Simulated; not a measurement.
# F12Na2Tl3Rh2, a composed functional: a self-consistent calculation at fixed positions

Program: an electronic-structure code (development build), plane waves with its own PAW datasets. The cell is a crystal's, with a point defect. It was generated, and needn't be a real material.

## Input

Lengths are in Å, energies in eV and positions fractional. Keys for the starting density, mixing and convergence are left out.

```yaml
crystal:
  lattice:
    - [-8.385288, 4.116193, 4.149973]
    - [4.25077, -0.013459, 4.279684]
    - [4.211738, 4.128807, 0.025574]
  atoms:
    - { symbol: F, position: [0.377583, 0.613011, 0.616326] }
    - { symbol: F, position: [0.885002, 0.098598, 0.133808] }
    - { symbol: F, position: [0.114141, 0.868409, 0.359754] }
    - { symbol: F, position: [0.613976, 0.383809, 0.861353] }
    - { symbol: F, position: [0.125771, 0.888347, 0.888169] }
    - { symbol: F, position: [0.61072, 0.361992, 0.396333] }
    - { symbol: F, position: [0.383962, 0.599035, 0.163554] }
    - { symbol: F, position: [0.886784, 0.100022, 0.659796] }
    - { symbol: F, position: [0.107189, 0.323407, 0.900316] }
    - { symbol: F, position: [0.6202, 0.83642, 0.402498] }
    - { symbol: F, position: [0.377835, 0.139341, 0.60757] }
    - { symbol: F, position: [0.879002, 0.633475, 0.128027] }
    - { symbol: Na, position: [0.258434, 0.751575, 0.753601] }
    - { symbol: Na, position: [0.747007, 0.234553, 0.25781] }
    - { symbol: Tl, position: [0.116701, 0.380136, 0.377119] }
    - { symbol: Tl, position: [0.620432, 0.882654, 0.857986] }
    - { symbol: Tl, position: [0.376818, 0.126111, 0.144868] }
    - { symbol: Rh, position: [0.993092, 0.992286, 0.994519] }
    - { symbol: Rh, position: [0.501265, 0.493812, 0.502654] }
kpoints:
  mp_grid: { grid: [2, 4, 4], shift: [0.5, 0.0, 0.0] }
magnetization:
  spin_polarized: false
scf:
  occupations: { method: cold, width: 0.0192 }
  lower_state_search: "off"
hamiltonian:
  pseudopotentials: { kind: paw }
  xc: { exchange: r2scan, correlation: pbesol }
basis:
  ecutwfc: 500
```

## Result

- Free energy: -59987.6854 eV per cell, -3157.2466 eV per atom (its zero depends on the PAW datasets)
- Energy extrapolated to zero smearing: -59987.6851 eV per cell
- Valence electrons: 175
- k-points at the start of the run: 16
- Spin: not polarised

Electrons near each atom are the smooth valence density's integral over a sphere (radii in Å: F 0.96, Na 1.40, Tl 1.40, Rh 1.40). The spheres may overlap, only waves up to 11 Å⁻¹ are summed, and the values aren't ionic charges.

| Atom | Electrons |
|---|---|
| F 1 | 6.74 |
| F 2 | 6.73 |
| F 3 | 6.73 |
| F 4 | 6.75 |
| F 5 | 6.73 |
| F 6 | 6.76 |
| F 7 | 6.78 |
| F 8 | 6.80 |
| F 9 | 6.76 |
| F 10 | 6.74 |
| F 11 | 6.74 |
| F 12 | 6.72 |
| Na 13 | 8.50 |
| Na 14 | 8.45 |
| Tl 15 | 11.08 |
| Tl 16 | 11.10 |
| Tl 17 | 11.11 |
| Rh 18 | 16.85 |
| Rh 19 | 16.75 |

Long-wave Fourier components of the smooth valence density, as its integral over the cell times exp(-iG·r), in electrons:

| h k l | d, Å | Re | Im |
|---|---|---|---|
| 1 0 0 | 9.605 | -8.71 | -7.71 |
| 0 1 0 | 5.133 | 8.90 | -7.32 |
| 1 -1 -1 | 5.095 | 9.66 | -7.49 |
| 0 0 1 | 5.001 | 3.55 | -7.25 |
| 1 -1 0 | 4.881 | 20.2 | 9.09 |
| 0 1 1 | 4.860 | 17.3 | 11.2 |
| 1 0 -1 | 4.822 | 21.8 | 10.5 |
| 2 0 0 | 4.802 | 21.5 | -7.95 |
| 1 1 0 | 4.240 | 38.9 | 2.44 |
| 2 -1 -1 | 4.211 | 38.8 | -3.30 |
| 1 0 1 | 4.129 | 38.9 | -0.99 |
| 2 -1 0 | 3.844 | -5.94 | 8.68 |
| 2 0 -1 | 3.844 | -7.67 | 6.55 |
| 1 1 1 | 3.840 | -1.17 | 5.86 |

This state isn't known to be the ground state.
